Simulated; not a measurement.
# MnI2, B3LYP: a self-consistent calculation at fixed positions

Program: an electronic-structure code (development build), plane waves with its own PAW datasets. The cell is strained, with displaced atoms. It was generated, and needn't be a real material.

## Input

Lengths are in Å, energies in eV and positions fractional. Keys for the starting density, mixing and convergence are left out.

```yaml
crystal:
  lattice:
    - [4.107526, -0.00475, 0.010048]
    - [-2.057877, 3.687071, -0.062536]
    - [0.016473, -0.108872, 6.970931]
  atoms:
    - { symbol: Mn, position: [0.974886, 0.968477, 0.999269], spin: 4.5 }
    - { symbol: I, position: [0.327684, 0.658308, 0.246569], spin: 0.0 }
    - { symbol: I, position: [0.650804, 0.362764, 0.742274], spin: 0.0 }
kpoints:
  mp_grid: { grid: [3, 3, 2], shift: [0, 0, 0] }
magnetization:
  spin_polarized: true
scf:
  occupations: { method: cold, width: 0.0381 }
hamiltonian:
  pseudopotentials: { kind: paw }
  xc: b3lyp
basis:
  ecutwfc: 420
```

## Result

The hybrid ran on the mesh above. Its free energy and density were then corrected to a 5×5×3 mesh, by adding the change that a BLYP run showed between the two meshes.

- Free energy: -18963.8057 eV per cell, -6321.2686 eV per atom (its zero depends on the PAW datasets)
- Valence electrons: 49
- k-points at the start of the run: 10
- Spin: collinear
- Total spin moment of the cell: about 5.0 μB

Electrons near each atom are the smooth valence density's integral over a sphere (radii in Å: Mn 1.40, I 1.40). The spheres may overlap, only waves up to 11 Å⁻¹ are summed, and the values aren't ionic charges. The spin moments are the program's own, from other spheres that don't overlap.

| Atom | Electrons | Spin moment, μB |
|---|---|---|
| Mn 1 | 13.68 | 4.56 |
| I 2 | 15.13 | 0.08 |
| I 3 | 15.13 | 0.08 |

Long-wave Fourier components of the smooth valence density, as its integral over the cell times exp(-iG·r), in electrons:

| h k l | d, Å | Re | Im |
|---|---|---|---|
| 0 0 1 | 6.968 | 13.2 | 0.06 |
| 0 1 0 | 3.683 | -3.01 | 3.19 |
| 1 -1 0 | 3.591 | 2.87 | -1.59 |
| 1 0 0 | 3.584 | -1.12 | 0.95 |
| 0 0 2 | 3.484 | -11.6 | -1.50 |
| 0 1 -1 | 3.299 | -6.72 | 3.87 |
| 1 -1 1 | 3.217 | 30.5 | 2.99 |
| 0 1 1 | 3.215 | 27.8 | 1.61 |
| 1 0 -1 | 3.202 | 28.8 | 2.22 |
| 1 0 1 | 3.173 | -7.37 | -0.11 |
| 1 -1 -1 | 3.167 | -8.98 | -2.43 |
| 0 1 -2 | 2.571 | 19.8 | 0.31 |
| 1 -1 2 | 2.525 | 15.0 | 0.89 |
| 1 0 -2 | 2.512 | 17.7 | 1.35 |

This state isn't known to be the ground state.
